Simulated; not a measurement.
# Se4Tl2Fe2, PBE: a self-consistent calculation at fixed positions

Program: an electronic-structure code (development build), plane waves with its own PAW datasets. The cell is strained, with displaced atoms. It was generated, and needn't be a real material.

## Input

Lengths are in Å, energies in eV and positions fractional. Keys for the starting density, mixing and convergence are left out.

```yaml
crystal:
  lattice:
    - [-0.148728, 5.688262, 0.029]
    - [6.092507, -3.006309, 0.019247]
    - [3.338643, -0.124035, -6.283167]
  atoms:
    - { symbol: Se, position: [0.530024, 0.07997, 0.71387] }
    - { symbol: Se, position: [0.458644, 0.928137, 0.287389] }
    - { symbol: Tl, position: [0.139304, 0.326437, 0.379713] }
    - { symbol: Tl, position: [0.791435, 0.640299, 0.618908] }
    - { symbol: Fe, position: [0.260605, 0.030654, 0.000102] }
    - { symbol: Fe, position: [0.744476, 0.004878, 0.002233] }
    - { symbol: Se, position: [0.196216, 0.353381, 0.915217] }
    - { symbol: Se, position: [0.828275, 0.651596, 0.096011] }
kpoints:
  mp_grid: { grid: [4, 4, 3], shift: [0.0, 0.0, 0.0] }
magnetization:
  spin_polarized: false
scf:
  occupations: { method: fermi_dirac }
  lower_state_search: "off"
hamiltonian:
  pseudopotentials: { kind: paw }
  xc: pbe
basis:
  ecutwfc: 420
```

## Result

- Free energy: -53727.0779 eV per cell, -6715.8847 eV per atom (its zero depends on the PAW datasets)
- Energy extrapolated to zero smearing: -53726.9481 eV per cell
- Valence electrons: 122
- k-points at the start of the run: 26
- Spin: not polarised

Electrons near each atom are the smooth valence density's integral over a sphere (radii in Å: Se 1.40, Tl 1.40, Fe 1.40). The spheres may overlap, only waves up to 11 Å⁻¹ are summed, and the values aren't ionic charges.

| Atom | Electrons |
|---|---|
| Se 1 | 14.98 |
| Se 2 | 15.00 |
| Tl 3 | 11.11 |
| Tl 4 | 11.13 |
| Fe 5 | 15.89 |
| Fe 6 | 15.67 |
| Se 7 | 15.05 |
| Se 8 | 14.90 |

Long-wave Fourier components of the smooth valence density, as its integral over the cell times exp(-iG·r), in electrons:

| h k l | d, Å | Re | Im |
|---|---|---|---|
| 0 0 1 | 6.301 | 31.1 | -1.12 |
| 0 1 1 | 5.521 | 29.8 | -3.85 |
| 0 1 0 | 5.327 | 25.0 | -4.67 |
| 1 -1 0 | 5.103 | -2.31 | -1.33 |
| 1 0 0 | 4.928 | -8.11 | 0.24 |
| 1 -1 -1 | 4.510 | 5.63 | -2.54 |
| 1 0 1 | 4.338 | 3.57 | -6.24 |
| 1 -1 1 | 3.581 | 14.9 | 1.28 |
| 1 0 -1 | 3.545 | 9.68 | 1.47 |
| 0 1 2 | 3.519 | 24.6 | -1.88 |
| 0 1 -1 | 3.370 | 2.10 | -1.13 |
| 1 -2 -1 | 3.347 | -17.5 | -0.20 |
| 1 1 1 | 3.182 | -23.1 | 6.77 |
| 0 0 2 | 3.151 | 13.7 | -0.83 |

This state isn't known to be the ground state.
